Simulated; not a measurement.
# Pt4Bi4Fe4, r2SCAN: a self-consistent calculation at fixed positions

Program: an electronic-structure code (development build), plane waves with its own PAW datasets. The cell is a known structure type with other elements put in, at an estimated volume. It was generated, and needn't be a real material.

## Input

Lengths are in Å, energies in eV and positions fractional. Keys for the starting density, mixing and convergence are left out.

```yaml
crystal:
  lattice:
    - [6.683575, 0.0, 0.0]
    - [0.0, 6.683575, 0.0]
    - [0.0, 0.0, 6.683575]
  atoms:
    - { symbol: Pt, position: [0.0, 0.0, 0.0] }
    - { symbol: Pt, position: [0.5, 0.0, 0.5] }
    - { symbol: Pt, position: [0.5, 0.5, 0.0] }
    - { symbol: Pt, position: [0.0, 0.5, 0.5] }
    - { symbol: Bi, position: [0.374, 0.374, 0.374] }
    - { symbol: Bi, position: [0.126, 0.626, 0.874] }
    - { symbol: Bi, position: [0.874, 0.126, 0.626] }
    - { symbol: Bi, position: [0.626, 0.874, 0.126] }
    - { symbol: Fe, position: [0.62, 0.62, 0.62] }
    - { symbol: Fe, position: [0.88, 0.38, 0.12] }
    - { symbol: Fe, position: [0.12, 0.88, 0.38] }
    - { symbol: Fe, position: [0.38, 0.12, 0.88] }
kpoints:
  mp_grid: { grid: [3, 3, 3], shift: [0.0, 0.0, 0.0] }
magnetization:
  spin_polarized: false
scf:
  occupations: { method: gaussian, width: 0.2656 }
  lower_state_search: "off"
hamiltonian:
  pseudopotentials: { kind: paw }
  xc: r2scan
basis:
  ecutwfc: 500
```

## Result

- Free energy: -117720.5830 eV per cell, -9810.0486 eV per atom (its zero depends on the PAW datasets)
- Energy extrapolated to zero smearing: -117720.0636 eV per cell
- Valence electrons: 196
- k-points at the start of the run: 4
- Spin: not polarised

Electrons near each atom are the smooth valence density's integral over a sphere (radii in Å: Pt 1.40, Bi 1.40, Fe 1.40). The spheres may overlap, only waves up to 11 Å⁻¹ are summed, and the values aren't ionic charges.

| Atom | Electrons |
|---|---|
| Pt 1 | 16.93 |
| Pt 2 | 16.93 |
| Pt 3 | 16.93 |
| Pt 4 | 16.93 |
| Bi 5 | 12.80 |
| Bi 6 | 12.80 |
| Bi 7 | 12.80 |
| Bi 8 | 12.80 |
| Fe 9 | 15.05 |
| Fe 10 | 15.05 |
| Fe 11 | 15.05 |
| Fe 12 | 15.05 |

Long-wave Fourier components of the smooth valence density, as its integral over the cell times exp(-iG·r), in electrons:

| h k l | d, Å | Re | Im |
|---|---|---|---|
| 0 1 1 | 4.726 | 0.00 | -5.04 |
| 0 1 -1 | 4.726 | 0.00 | -5.04 |
| 1 0 1 | 4.726 | 0.00 | -5.04 |
| 1 0 -1 | 4.726 | 0.00 | 5.04 |
| 1 1 0 | 4.726 | 0.00 | -5.04 |
| 1 -1 0 | 4.726 | 0.00 | -5.04 |
| 1 1 1 | 3.859 | 19.0 | -2.23 |
| 1 1 -1 | 3.859 | 19.0 | 2.23 |
| 1 -1 1 | 3.859 | 19.0 | 2.23 |
| 1 -1 -1 | 3.859 | 19.0 | -2.23 |
| 0 0 2 | 3.342 | 50.6 | 0.00 |
| 0 2 0 | 3.342 | 50.6 | 0.00 |
| 2 0 0 | 3.342 | 50.6 | 0.00 |
| 0 1 2 | 2.989 | 0.00 | 11.2 |

This state isn't known to be the ground state.
